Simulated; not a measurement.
# La3NiTa2O9, r2SCAN: a self-consistent calculation at fixed positions

Program: an electronic-structure code (development build), plane waves with its own PAW datasets. The cell is a known structure type with other elements put in, at an estimated volume. It was generated, and needn't be a real material.

## Input

Lengths are in Å, energies in eV and positions fractional. Keys for the starting density, mixing and convergence are left out.

```yaml
crystal:
  lattice:
    - [5.63088, 0.0, 0.0]
    - [-2.815435, 4.876486, 0.0]
    - [0.0, 0.0, 6.922059]
  atoms:
    - { symbol: La, position: [0.33333, 0.66667, 0.6635] }
    - { symbol: La, position: [0.66667, 0.33333, 0.3365] }
    - { symbol: La, position: [0.0, 0.0, 0.0] }
    - { symbol: Ni, position: [0.0, 0.0, 0.5], spin: 2.0 }
    - { symbol: Ta, position: [0.33333, 0.66667, 0.1774] }
    - { symbol: Ta, position: [0.66667, 0.33333, 0.8226] }
    - { symbol: O, position: [0.5, 0.0, 0.0] }
    - { symbol: O, position: [0.0, 0.5, 0.0] }
    - { symbol: O, position: [0.5, 0.5, 0.0] }
    - { symbol: O, position: [0.16954, 0.3391, 0.3257] }
    - { symbol: O, position: [0.6609, 0.83044, 0.3257] }
    - { symbol: O, position: [0.16956, 0.83046, 0.3257] }
    - { symbol: O, position: [0.3391, 0.16954, 0.6743] }
    - { symbol: O, position: [0.83044, 0.6609, 0.6743] }
    - { symbol: O, position: [0.83046, 0.16956, 0.6743] }
kpoints:
  mp_grid: { grid: [4, 4, 3], shift: [0.0, 0.0, 0.0] }
magnetization:
  spin_polarized: true
scf:
  occupations: { method: methfessel_paxton, width: 0.0241 }
hamiltonian:
  pseudopotentials: { kind: paw }
  xc: r2scan
basis:
  ecutwfc: 500
```

## Result

- Free energy: -49664.8407 eV per cell, -3310.9894 eV per atom (its zero depends on the PAW datasets)
- Energy extrapolated to zero smearing: -49664.8405 eV per cell
- Valence electrons: 131
- k-points at the start of the run: 26 (the crystal's symmetry wasn't imposed)
- Spin: collinear
- Total spin moment of the cell: about 2.6 μB

Electrons near each atom are the smooth valence density's integral over a sphere (radii in Å: La 1.40, Ni 1.38, Ta 1.40, O 0.95). The spheres may overlap, only waves up to 11 Å⁻¹ are summed, and the values aren't ionic charges. The spin moments are the program's own, from other spheres that don't overlap.

| Atom | Electrons | Spin moment, μB |
|---|---|---|
| La 1 | 8.14 | 0.09 |
| La 2 | 8.14 | 0.09 |
| La 3 | 8.15 | 0.07 |
| Ni 4 | 17.81 | 1.52 |
| Ta 5 | 12.36 | 0.08 |
| Ta 6 | 12.36 | 0.08 |
| O 7 | 5.82 | 0.01 |
| O 8 | 5.82 | 0.01 |
| O 9 | 5.82 | 0.01 |
| O 10 | 5.81 | 0.04 |
| O 11 | 5.81 | 0.04 |
| O 12 | 5.81 | 0.04 |
| O 13 | 5.81 | 0.04 |
| O 14 | 5.81 | 0.04 |
| O 15 | 5.81 | 0.04 |

Long-wave Fourier components of the smooth valence density, as its integral over the cell times exp(-iG·r), in electrons:

| h k l | d, Å | Re | Im |
|---|---|---|---|
| 0 0 1 | 6.922 | -5.95 | 0.00 |
| 1 0 0 | 4.877 | 5.59 | 0.00 |
| 0 1 0 | 4.877 | 5.58 | 0.00 |
| 1 -1 0 | 4.877 | 5.58 | 0.00 |
| 1 0 1 | 3.987 | -29.9 | 0.00 |
| 1 0 -1 | 3.987 | -4.35 | 0.00 |
| 0 1 1 | 3.987 | -4.36 | 0.00 |
| 0 1 -1 | 3.987 | -29.8 | 0.00 |
| 1 -1 1 | 3.987 | -4.36 | 0.00 |
| 1 -1 -1 | 3.987 | -29.8 | 0.00 |
| 0 0 2 | 3.461 | 3.12 | 0.00 |
| 1 0 2 | 2.822 | 8.16 | 0.00 |
| 1 0 -2 | 2.822 | 23.0 | 0.00 |
| 0 1 2 | 2.822 | 23.0 | 0.00 |

This state isn't known to be the ground state.
